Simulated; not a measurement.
# K2Se2Na2, PBE: a self-consistent calculation at fixed positions

Program: an electronic-structure code (development build), plane waves with its own PAW datasets. The cell is a known structure type with other elements put in, then strained and with its atoms displaced. It was generated, and needn't be a real material.

## Input

Lengths are in Å, energies in eV and positions fractional. Keys for the starting density, mixing and convergence are left out.

```yaml
crystal:
  lattice:
    - [4.997704, 0.121768, 0.041353]
    - [0.121768, 4.672008, 0.005865]
    - [0.067018, 0.009504, 7.492411]
  atoms:
    - { symbol: K, position: [0.235346, 0.233121, 0.645935] }
    - { symbol: K, position: [0.761757, 0.738625, 0.350835] }
    - { symbol: Se, position: [0.257177, 0.268309, 0.202111] }
    - { symbol: Se, position: [0.761502, 0.754194, 0.804333] }
    - { symbol: Na, position: [0.754816, 0.24651, 0.024125] }
    - { symbol: Na, position: [0.257108, 0.722961, 0.015093] }
kpoints:
  mp_grid: { grid: [4, 4, 3], shift: [0.5, 0.0, 0.0] }
magnetization:
  spin_polarized: false
scf:
  occupations: { method: fermi_dirac }
  lower_state_search: "off"
hamiltonian:
  pseudopotentials: { kind: paw }
  xc: pbe
basis:
  ecutwfc: 420
```

## Result

- Free energy: -16992.8504 eV per cell, -2832.1417 eV per atom (its zero depends on the PAW datasets)
- Energy extrapolated to zero smearing: -16992.8504 eV per cell
- Valence electrons: 68
- k-points at the start of the run: 24
- Spin: not polarised

Electrons near each atom are the smooth valence density's integral over a sphere (radii in Å: K 1.40, Se 1.40, Na 1.40). The spheres may overlap, only waves up to 11 Å⁻¹ are summed, and the values aren't ionic charges.

| Atom | Electrons |
|---|---|
| K 1 | 7.82 |
| K 2 | 7.82 |
| Se 3 | 15.06 |
| Se 4 | 15.00 |
| Na 5 | 8.36 |
| Na 6 | 8.41 |

Long-wave Fourier components of the smooth valence density, as the integral over the cell of the density times exp(-iG·r), in electrons:

| h k l | d, Å | Re | Im |
|---|---|---|---|
| 0 0 1 | 7.492 | 16.7 | -2.30 |
| 1 0 0 | 4.992 | 1.42 | -0.02 |
| 0 1 0 | 4.668 | -2.11 | -0.02 |
| 1 0 1 | 4.188 | -15.0 | 2.11 |
| 1 0 -1 | 4.122 | 13.7 | -0.99 |
| 0 1 1 | 3.965 | -16.4 | 3.27 |
| 0 1 -1 | 3.958 | 13.3 | -2.15 |
| 0 0 2 | 3.746 | -9.43 | -2.77 |
| 1 1 0 | 3.499 | -21.1 | 2.82 |
| 1 -1 0 | 3.327 | 20.6 | 1.24 |
| 1 1 1 | 3.186 | 14.3 | 0.89 |
| 1 1 -1 | 3.154 | 11.1 | 3.75 |
| 1 -1 1 | 3.052 | -11.5 | 3.78 |
| 1 -1 -1 | 3.029 | -13.2 | 0.84 |

This state isn't known to be the ground state.
